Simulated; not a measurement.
# Eu2Cl2Mo2O8, a composed functional: a self-consistent calculation at fixed positions

Program: an electronic-structure code (development build), plane waves with its own PAW datasets. The cell is a known structure type with other elements put in, at an estimated volume. It was generated, and needn't be a real material.

## Input

Lengths are in Å, energies in eV and positions fractional. Keys for the starting density, mixing and convergence are left out.

```yaml
crystal:
  lattice:
    - [5.164266, 3.652266, 0.0]
    - [5.164266, -3.652266, 0.0]
    - [2.034549, 0.0, -6.60109]
  atoms:
    - { symbol: Eu, position: [0.22105, 0.22105, 0.88962] }
    - { symbol: Eu, position: [0.77895, 0.77895, 0.11038] }
    - { symbol: Cl, position: [0.00979, 0.00979, 0.23778] }
    - { symbol: Cl, position: [0.99021, 0.99021, 0.76222] }
    - { symbol: Mo, position: [0.36315, 0.36315, 0.2692] }
    - { symbol: Mo, position: [0.63685, 0.63685, 0.7308] }
    - { symbol: O, position: [0.2958, 0.2958, 0.5338] }
    - { symbol: O, position: [0.7042, 0.7042, 0.4662] }
    - { symbol: O, position: [0.4583, 0.4583, 0.797] }
    - { symbol: O, position: [0.5417, 0.5417, 0.203] }
    - { symbol: O, position: [0.50958, 0.88778, 0.8468] }
    - { symbol: O, position: [0.11222, 0.49042, 0.1532] }
    - { symbol: O, position: [0.49042, 0.11222, 0.1532] }
    - { symbol: O, position: [0.88778, 0.50958, 0.8468] }
kpoints:
  mp_grid: { grid: [3, 3, 3], shift: [0.0, 0.0, 0.0] }
magnetization:
  spin_polarized: false
scf:
  occupations: { method: fermi_dirac }
  lower_state_search: "off"
hamiltonian:
  pseudopotentials: { kind: paw }
  xc: { exchange: { slater: 0.41, rpbe: 0.59 }, correlation: lda }
basis:
  ecutwfc: 420
```

## Result

- Free energy: -34051.5809 eV per cell, -2432.2558 eV per atom (its zero depends on the PAW datasets)
- Energy extrapolated to zero smearing: -34050.7736 eV per cell
- Valence electrons: 124
- k-points at the start of the run: 10
- Spin: not polarised

Electrons near each atom are the smooth valence density's integral over a sphere (radii in Å: Eu 1.40, Cl 1.28, Mo 1.40, O 0.95). The spheres may overlap, only waves up to 11 Å⁻¹ are summed, and the values aren't ionic charges.

| Atom | Electrons |
|---|---|
| Eu 1 | 14.69 |
| Eu 2 | 14.69 |
| Cl 3 | 6.25 |
| Cl 4 | 6.25 |
| Mo 5 | 14.25 |
| Mo 6 | 14.25 |
| O 7 | 5.75 |
| O 8 | 5.75 |
| O 9 | 5.75 |
| O 10 | 5.75 |
| O 11 | 5.75 |
| O 12 | 5.75 |
| O 13 | 5.75 |
| O 14 | 5.75 |

Long-wave Fourier components of the smooth valence density, as its integral over the cell times exp(-iG·r), in electrons:

| h k l | d, Å | Re | Im |
|---|---|---|---|
| 0 0 1 | 6.601 | 25.6 | 0.00 |
| 0 1 0 | 5.872 | -14.6 | 0.00 |
| 1 0 0 | 5.872 | -14.6 | 0.00 |
| 1 1 0 | 4.935 | -33.7 | 0.00 |
| 1 0 1 | 4.827 | 3.03 | 0.00 |
| 0 1 1 | 4.827 | 3.03 | 0.00 |
| 1 1 1 | 4.666 | 13.5 | 0.00 |
| 0 1 -1 | 4.049 | 5.49 | 0.00 |
| 1 0 -1 | 4.049 | 5.49 | 0.00 |
| 1 -1 0 | 3.652 | 54.4 | 0.00 |
| 1 1 -1 | 3.490 | -37.4 | 0.00 |
| 0 0 2 | 3.300 | -25.7 | 0.00 |
| 1 1 2 | 3.216 | -4.16 | 0.00 |
| 1 -1 1 | 3.196 | 0.15 | 0.00 |

This state isn't known to be the ground state.
